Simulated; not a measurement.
# MnO3Bi, PBE +U: a self-consistent calculation at fixed positions

Program: an electronic-structure code (development build), plane waves with its own PAW datasets. The cell is a known structure type with other elements put in, at an estimated volume. It was generated, and needn't be a real material.

## Input

Lengths are in Å, energies in eV and positions fractional. Keys for the starting density, mixing and convergence are left out.

```yaml
crystal:
  lattice:
    - [3.94970743, 0.0, 0.0]
    - [0.0, 3.94970743, 0.0]
    - [0.0, 0.0, 3.94970743]
  atoms:
    - { symbol: Mn, position: [0.0, 0.0, 0.0], spin: 4.0 }
    - { symbol: O, position: [0.5, 0.0, 0.0] }
    - { symbol: O, position: [0.0, 0.5, 0.0] }
    - { symbol: O, position: [0.0, 0.0, 0.5] }
    - { symbol: Bi, position: [0.5, 0.5, 0.5] }
kpoints:
  mp_grid: { grid: [5, 5, 5], shift: [0.0, 0.0, 0.0] }
magnetization:
  spin_polarized: true
scf:
  occupations: { method: fermi_dirac }
hamiltonian:
  pseudopotentials: { kind: paw }
  xc: pbe
  hubbard:
    projectors: all-electron-ortho-atomic
    sites: [{ species: Mn, l: d, u_eff: 5.58 }]
basis:
  ecutwfc: 420
```

## Result

- Free energy: -17994.0149 eV per cell, -3598.8030 eV per atom (its zero depends on the PAW datasets)
- Energy extrapolated to zero smearing: -17994.0028 eV per cell
- Valence electrons: 48
- k-points at the start of the run: 10
- Spin: collinear
- Total spin moment of the cell: about 4.0 μB

Electrons near each atom are the smooth valence density's integral over a sphere (radii in Å: Mn 1.40, O 0.95, Bi 1.40). The spheres may overlap, only waves up to 11 Å⁻¹ are summed, and the values aren't ionic charges. The spin moments are the program's own, from other spheres that don't overlap.

| Atom | Electrons | Spin moment, μB |
|---|---|---|
| Mn 1 | 15.16 | 3.58 |
| O 2 | 5.65 | -0.07 |
| O 3 | 5.65 | -0.07 |
| O 4 | 5.65 | -0.07 |
| Bi 5 | 12.34 | 0.03 |

Eigenvalues of the Hubbard occupation matrices (spin up; spin down):

- Mn 1 3d: 0.79 0.79 1.00 1.00 1.00; 0.06 0.06 0.06 0.17 0.17

Long-wave Fourier components of the smooth valence density, as the integral over the cell of the density times exp(-iG·r), in electrons:

| h k l | d, Å | Re | Im |
|---|---|---|---|
| 0 0 1 | 3.950 | 7.04 | 0.00 |
| 0 1 0 | 3.950 | 7.04 | 0.00 |
| 1 0 0 | 3.950 | 7.04 | 0.00 |
| 0 1 1 | 2.793 | 12.7 | 0.00 |
| 0 1 -1 | 2.793 | 12.7 | 0.00 |
| 1 0 1 | 2.793 | 12.7 | 0.00 |
| 1 0 -1 | 2.793 | 12.7 | 0.00 |
| 1 1 0 | 2.793 | 12.7 | 0.00 |
| 1 -1 0 | 2.793 | 12.7 | 0.00 |
| 1 1 1 | 2.280 | -7.73 | 0.00 |
| 1 1 -1 | 2.280 | -7.73 | 0.00 |
| 1 -1 1 | 2.280 | -7.73 | 0.00 |
| 1 -1 -1 | 2.280 | -7.73 | 0.00 |
| 0 0 2 | 1.975 | 20.6 | 0.00 |

This state isn't known to be the ground state.
